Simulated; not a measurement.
# Gd2B4, PBE with spin-orbit coupling: a self-consistent calculation at fixed positions

Program: an electronic-structure code (development build), plane waves with its own PAW datasets. The cell is a known structure type with other elements put in, at an estimated volume. It was generated, and needn't be a real material.

## Input

Lengths are in Å, energies in eV and positions fractional. Keys for the starting density, mixing and convergence are left out.

```yaml
crystal:
  lattice:
    - [0.0, 3.43707, 3.43707]
    - [3.43707, 0.0, 3.43707]
    - [3.43707, 3.43707, 0.0]
  atoms:
    - { symbol: Gd, position: [0.0, 0.0, 0.0], spin: 7, spin_axis: [0.0, 0.70711, 0.70711] }
    - { symbol: Gd, position: [0.25, 0.25, 0.25], spin: 7, spin_axis: [0.0, 0.70711, 0.70711] }
    - { symbol: B, position: [0.625, 0.625, 0.625] }
    - { symbol: B, position: [0.125, 0.625, 0.625] }
    - { symbol: B, position: [0.625, 0.625, 0.125] }
    - { symbol: B, position: [0.625, 0.125, 0.625] }
kpoints:
  mp_grid: { grid: [5, 5, 5], shift: [0.0, 0.0, 0.0] }
magnetization:
  noncollinear: true
  spin_orbit: true
scf:
  occupations: { method: fermi_dirac }
hamiltonian:
  pseudopotentials: { kind: paw_fr }
  xc: pbe
basis:
  ecutwfc: 420
```

## Result

- Free energy: -19304.8887 eV per cell, -3217.4814 eV per atom (its zero depends on the PAW datasets)
- Energy extrapolated to zero smearing: -19304.8481 eV per cell
- Valence electrons: 48
- k-points at the start of the run: 27
- Spin: spinor wavefunctions
- Total spin moment of the cell: about (0.0, 9.8, 9.8) μB

Electrons near each atom are the smooth valence density's integral over a sphere (radii in Å: Gd 1.40, B 1.15). The spheres may overlap, only waves up to 11 Å⁻¹ are summed, and the values aren't ionic charges. The spin moments are the program's own, under a smooth weight round each atom that overlaps its neighbours', so an atom can show some of a neighbour's spin and they needn't add up to the total.

| Atom | Electrons | Spin moment (x, y, z), μB |
|---|---|---|
| Gd 1 | 15.99 | 0.00, 4.67, 4.67 |
| Gd 2 | 15.99 | 0.00, 4.67, 4.67 |
| B 3 | 2.39 | 0.00, 0.00, 0.00 |
| B 4 | 2.39 | 0.00, 0.00, 0.00 |
| B 5 | 2.39 | 0.00, 0.00, 0.00 |
| B 6 | 2.39 | 0.00, 0.00, 0.00 |

Long-wave Fourier components of the smooth valence density, as its integral over the cell times exp(-iG·r), in electrons:

| h k l | d, Å | Re | Im |
|---|---|---|---|
| 0 0 1 | 3.969 | 10.1 | -10.1 |
| 0 1 0 | 3.969 | 10.1 | -10.1 |
| 1 0 0 | 3.969 | 10.1 | -10.1 |
| 1 1 1 | 3.969 | 10.1 | 10.1 |
| 0 1 -1 | 2.430 | 16.7 | 0.00 |
| 1 0 -1 | 2.430 | 16.7 | 0.00 |
| 1 1 2 | 2.430 | 16.7 | 0.00 |
| 1 -1 0 | 2.430 | 16.7 | 0.00 |
| 1 2 1 | 2.430 | 16.7 | 0.00 |
| 2 1 1 | 2.430 | 16.7 | 0.00 |
| 0 1 2 | 2.073 | 7.58 | 7.58 |
| 0 2 1 | 2.073 | 7.58 | 7.58 |
| 1 0 2 | 2.073 | 7.58 | 7.58 |
| 1 1 -1 | 2.073 | 7.58 | -7.58 |

This state isn't known to be the ground state.
